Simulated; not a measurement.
# S4Tl4, r2SCAN: a self-consistent calculation at fixed positions

Program: an electronic-structure code (development build), plane waves with its own PAW datasets. The cell is a slab in vacuum. It was generated, and needn't be a real material.

## Input

Lengths are in Å, energies in eV and positions fractional. Keys for the starting density, mixing and convergence are left out.

```yaml
crystal:
  lattice:
    - [6.984126, 0.0, 0.0]
    - [-2.295792, -6.331396, 0.0]
    - [0.0, 0.0, 14.539932]
  atoms:
    - { symbol: S, position: [0.38195, 0.947342, 0.276442] }
    - { symbol: S, position: [0.386003, 0.966147, 0.030886] }
    - { symbol: S, position: [0.886381, 0.793538, 0.152484] }
    - { symbol: S, position: [0.228775, 0.457787, 0.157523] }
    - { symbol: Tl, position: [0.166941, 0.762143, 0.147851] }
    - { symbol: Tl, position: [0.704976, 0.264779, 0.142854] }
    - { symbol: Tl, position: [0.471917, 0.527012, 0.339885] }
    - { symbol: Tl, position: [0.972489, 0.040348, 0.329942] }
kpoints:
  mp_grid: { grid: [3, 3, 1], shift: [0.5, 0.0, 0.0] }
magnetization:
  spin_polarized: false
scf:
  occupations: { method: cold, width: 0.034 }
  lower_state_search: "off"
hamiltonian:
  pseudopotentials: { kind: paw }
  xc: r2scan
basis:
  ecutwfc: 500
```

## Result

- Free energy: -49453.7472 eV per cell, -6181.7184 eV per atom (its zero depends on the PAW datasets)
- Energy extrapolated to zero smearing: -49453.7460 eV per cell
- Valence electrons: 76
- k-points at the start of the run: 5
- Spin: not polarised

Electrons near each atom are the smooth valence density's integral over a sphere (radii in Å: S 1.32, Tl 1.40). The spheres may overlap, only waves up to 11 Å⁻¹ are summed, and the values aren't ionic charges.

| Atom | Electrons |
|---|---|
| S 1 | 5.20 |
| S 2 | 5.13 |
| S 3 | 5.57 |
| S 4 | 5.28 |
| Tl 5 | 12.01 |
| Tl 6 | 11.08 |
| Tl 7 | 11.10 |
| Tl 8 | 11.11 |

Long-wave Fourier components of the smooth valence density, as its integral over the cell times exp(-iG·r), in electrons:

| h k l | d, Å | Re | Im |
|---|---|---|---|
| 0 0 1 | 14.540 | 14.1 | -57.9 |
| 0 0 2 | 7.270 | -20.8 | -12.2 |
| 1 0 0 | 6.566 | -0.82 | -7.71 |
| 0 1 0 | 6.331 | 6.02 | 5.43 |
| 1 0 1 | 5.984 | -3.45 | -4.03 |
| 1 0 -1 | 5.984 | 6.18 | -1.01 |
| 0 1 1 | 5.805 | 6.54 | 0.12 |
| 0 1 -1 | 5.805 | -1.39 | 5.58 |
| 1 -1 0 | 5.613 | -2.96 | -3.94 |
| 1 -1 1 | 5.236 | -22.5 | -11.1 |
| 1 -1 -1 | 5.236 | -19.6 | -9.65 |
| 1 0 2 | 4.873 | -3.45 | -5.15 |
| 1 0 -2 | 4.873 | -3.08 | 7.28 |
| 0 0 3 | 4.847 | -1.26 | -8.63 |

This state isn't known to be the ground state.
